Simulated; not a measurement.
# Cl8Au4, a composed functional: a self-consistent calculation at fixed positions

Program: an electronic-structure code (development build), plane waves with its own PAW datasets. The cell is a known structure type with other elements put in, at an estimated volume. It was generated, and needn't be a real material.

## Input

Lengths are in Å, energies in eV and positions fractional. Keys for the starting density, mixing and convergence are left out.

```yaml
crystal:
  lattice:
    - [6.006262, 0.0, 0.0]
    - [0.0, 7.721054, 0.0]
    - [-1.43986, 0.0, 5.997445]
  atoms:
    - { symbol: Cl, position: [0.017, 0.085, 0.269] }
    - { symbol: Cl, position: [0.983, 0.585, 0.231] }
    - { symbol: Cl, position: [0.983, 0.915, 0.731] }
    - { symbol: Cl, position: [0.017, 0.415, 0.769] }
    - { symbol: Cl, position: [0.54, 0.332, 0.263] }
    - { symbol: Cl, position: [0.46, 0.832, 0.237] }
    - { symbol: Cl, position: [0.46, 0.668, 0.737] }
    - { symbol: Cl, position: [0.54, 0.168, 0.763] }
    - { symbol: Au, position: [0.236, 0.628, 0.997] }
    - { symbol: Au, position: [0.764, 0.128, 0.503] }
    - { symbol: Au, position: [0.764, 0.372, 0.003] }
    - { symbol: Au, position: [0.236, 0.872, 0.497] }
kpoints:
  mp_grid: { grid: [3, 3, 3], shift: [0.0, 0.5, 0.0] }
magnetization:
  spin_polarized: false
scf:
  occupations: { method: fermi_dirac }
  lower_state_search: "off"
hamiltonian:
  pseudopotentials: { kind: paw }
  xc: { exchange: r2scan, correlation: pbesol }
basis:
  ecutwfc: 500
```

## Result

- Free energy: -61404.9095 eV per cell, -5117.0758 eV per atom (its zero depends on the PAW datasets)
- Energy extrapolated to zero smearing: -61404.7028 eV per cell
- Valence electrons: 132
- k-points at the start of the run: 10
- Spin: not polarised

Electrons near each atom are the smooth valence density's integral over a sphere (radii in Å: Cl 1.28, Au 1.40). The spheres may overlap, only waves up to 11 Å⁻¹ are summed, and the values aren't ionic charges.

| Atom | Electrons |
|---|---|
| Cl 1 | 6.34 |
| Cl 2 | 6.34 |
| Cl 3 | 6.34 |
| Cl 4 | 6.34 |
| Cl 5 | 6.33 |
| Cl 6 | 6.33 |
| Cl 7 | 6.33 |
| Cl 8 | 6.33 |
| Au 9 | 17.97 |
| Au 10 | 17.97 |
| Au 11 | 17.97 |
| Au 12 | 17.97 |

Long-wave Fourier components of the smooth valence density, as the integral over the cell of the density times exp(-iG·r), in electrons:

| h k l | d, Å | Re | Im |
|---|---|---|---|
| 1 0 0 | 5.840 | 6.38 | 0.00 |
| 0 1 1 | 4.736 | -43.7 | 0.00 |
| 0 1 -1 | 4.736 | -43.7 | 0.00 |
| 1 1 0 | 4.658 | 46.9 | 0.00 |
| 1 -1 0 | 4.658 | -46.9 | 0.00 |
| 1 1 -1 | 4.063 | -1.42 | 0.00 |
| 1 -1 -1 | 4.063 | -1.42 | 0.00 |
| 0 2 0 | 3.861 | -2.67 | 0.00 |
| 1 1 1 | 3.386 | -9.49 | 0.00 |
| 1 -1 1 | 3.386 | -9.49 | 0.00 |
| 0 2 1 | 3.246 | 0.70 | 0.00 |
| 0 2 -1 | 3.246 | -0.70 | 0.00 |
| 1 2 0 | 3.220 | 14.6 | 0.00 |
| 1 -2 0 | 3.220 | 14.6 | 0.00 |

This state isn't known to be the ground state.
